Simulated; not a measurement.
# Zr2Cl2, a composed functional: a self-consistent calculation at fixed positions

Program: an electronic-structure code (development build), plane waves with its own PAW datasets. The cell is a known structure type with other elements put in, at an estimated volume. It was generated, and needn't be a real material.

## Input

Lengths are in Å, energies in eV and positions fractional. Keys for the starting density, mixing and convergence are left out.

```yaml
crystal:
  lattice:
    - [3.40171, 0.0, 0.0]
    - [-1.700855, 2.945973, 0.0]
    - [-1.700855, 0.981991, 9.086181]
  atoms:
    - { symbol: Zr, position: [0.2092, 0.7908, 0.6276] }
    - { symbol: Zr, position: [0.7908, 0.2092, 0.3724] }
    - { symbol: Cl, position: [0.3917, 0.6083, 0.1751] }
    - { symbol: Cl, position: [0.6083, 0.3917, 0.8249] }
kpoints:
  mp_grid: { grid: [6, 6, 2], shift: [0.5, 0.5, 0.0] }
magnetization:
  spin_polarized: false
scf:
  occupations: { method: fermi_dirac }
  lower_state_search: "off"
hamiltonian:
  pseudopotentials: { kind: paw }
  xc: { exchange: rpw86, correlation: vwn5 }
basis:
  ecutwfc: 420
```

## Result

- Free energy: -10768.0913 eV per cell, -2692.0228 eV per atom (its zero depends on the PAW datasets)
- Energy extrapolated to zero smearing: -10768.0787 eV per cell
- Valence electrons: 38
- k-points at the start of the run: 24
- Spin: not polarised

Electrons near each atom are the smooth valence density's integral over a sphere (radii in Å: Zr 1.40, Cl 1.28). The spheres may overlap, only waves up to 11 Å⁻¹ are summed, and the values aren't ionic charges.

| Atom | Electrons |
|---|---|
| Zr 1 | 10.03 |
| Zr 2 | 10.03 |
| Cl 3 | 6.32 |
| Cl 4 | 6.32 |

Long-wave Fourier components of the smooth valence density, as its integral over the cell times exp(-iG·r), in electrons:

| h k l | d, Å | Re | Im |
|---|---|---|---|
| 0 0 1 | 9.086 | -9.35 | 0.00 |
| 0 0 2 | 4.543 | -6.31 | 0.00 |
| 0 0 3 | 3.029 | 1.65 | 0.00 |
| 0 1 0 | 2.929 | -2.34 | 0.00 |
| 1 0 0 | 2.929 | -2.34 | 0.00 |
| 1 -1 -1 | 2.929 | -2.34 | 0.00 |
| 0 1 1 | 2.880 | -8.38 | 0.00 |
| 1 0 -1 | 2.880 | -8.38 | 0.00 |
| 1 -1 0 | 2.880 | -8.38 | 0.00 |
| 0 1 -1 | 2.704 | -0.22 | 0.00 |
| 1 0 1 | 2.704 | -0.22 | 0.00 |
| 1 -1 -2 | 2.704 | -0.22 | 0.00 |
| 0 1 2 | 2.592 | 14.8 | 0.00 |
| 1 0 -2 | 2.592 | 14.8 | 0.00 |

This state isn't known to be the ground state.
